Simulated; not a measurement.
# Au2I6Na2, a composed functional +U: a self-consistent calculation at fixed positions

Program: an electronic-structure code (development build), plane waves with its own PAW datasets. The cell is a known structure type with other elements put in, at an estimated volume. It was generated, and needn't be a real material.

## Input

Lengths are in Å, energies in eV and positions fractional. Keys for the starting density, mixing and convergence are left out.

```yaml
crystal:
  lattice:
    - [0.0, 7.854648, 0.0]
    - [7.854648, 0.0, 0.0]
    - [3.927324, 3.927324, -5.732642]
  atoms:
    - { symbol: Au, position: [0.0, 0.0, 0.0] }
    - { symbol: Au, position: [0.5, 0.5, 0.0] }
    - { symbol: I, position: [0.2258, 0.2258, 0.0] }
    - { symbol: I, position: [0.2258, 0.7742, 0.0] }
    - { symbol: I, position: [0.7742, 0.7742, 0.0] }
    - { symbol: I, position: [0.7742, 0.2258, 0.0] }
    - { symbol: I, position: [0.7139, 0.7139, 0.5722] }
    - { symbol: I, position: [0.2861, 0.2861, 0.4278] }
    - { symbol: Na, position: [0.75, 0.25, 0.5] }
    - { symbol: Na, position: [0.25, 0.75, 0.5] }
kpoints:
  mp_grid: { grid: [3, 3, 3], shift: [0.0, 0.0, 0.5] }
magnetization:
  spin_polarized: false
scf:
  occupations: { method: fermi_dirac }
  lower_state_search: "off"
hamiltonian:
  pseudopotentials: { kind: paw }
  xc:
    exchange: { pbe: { weight: 1.0, kappa: 0.78, mu: 0.1139 } }
    correlation: pbesol
  hubbard:
    projectors: all-electron-ortho-atomic
    sites: [{ species: Au, l: d, u_eff: 1.94 }]
total_charge: -2
basis:
  ecutwfc: 420
```

## Result

- Free energy: -73454.2692 eV per cell, -7345.4269 eV per atom (its zero depends on the PAW datasets)
- Energy extrapolated to zero smearing: -73454.2248 eV per cell
- Valence electrons: 160
- k-points at the start of the run: 6
- Spin: not polarised

Electrons near each atom are the smooth valence density's integral over a sphere (radii in Å: Au 1.40, I 1.40, Na 1.40). The spheres may overlap, only waves up to 11 Å⁻¹ are summed, and the values aren't ionic charges.

| Atom | Electrons |
|---|---|
| Au 1 | 18.36 |
| Au 2 | 18.17 |
| I 3 | 15.27 |
| I 4 | 15.27 |
| I 5 | 15.27 |
| I 6 | 15.27 |
| I 7 | 15.27 |
| I 8 | 15.27 |
| Na 9 | 8.09 |
| Na 10 | 8.09 |

Eigenvalues of the Hubbard occupation matrices (for one spin):

- Au 1 5d: 0.93 0.97 0.99 0.99 0.99
- Au 2 5d: 0.93 0.98 0.99 0.99 1.00

Long-wave Fourier components of the smooth valence density, as its integral over the cell times exp(-iG·r), in electrons:

| h k l | d, Å | Re | Im |
|---|---|---|---|
| 0 1 0 | 6.480 | 2.30 | 0.00 |
| 0 1 1 | 6.480 | 2.30 | 0.00 |
| 1 0 0 | 6.480 | 2.30 | 0.00 |
| 1 0 1 | 6.480 | 2.30 | 0.00 |
| 0 0 1 | 5.733 | 49.3 | 0.00 |
| 1 1 1 | 5.554 | 47.1 | 0.00 |
| 1 -1 0 | 5.554 | 47.1 | 0.00 |
| 1 1 0 | 3.989 | 21.7 | 0.00 |
| 1 1 2 | 3.989 | 21.7 | 0.00 |
| 1 -1 1 | 3.989 | 21.7 | 0.00 |
| 1 -1 -1 | 3.989 | 21.7 | 0.00 |
| 0 2 1 | 3.927 | 20.1 | 0.00 |
| 2 0 1 | 3.927 | 20.1 | 0.00 |
| 0 1 2 | 3.437 | 20.9 | 0.00 |

This state isn't known to be the ground state.
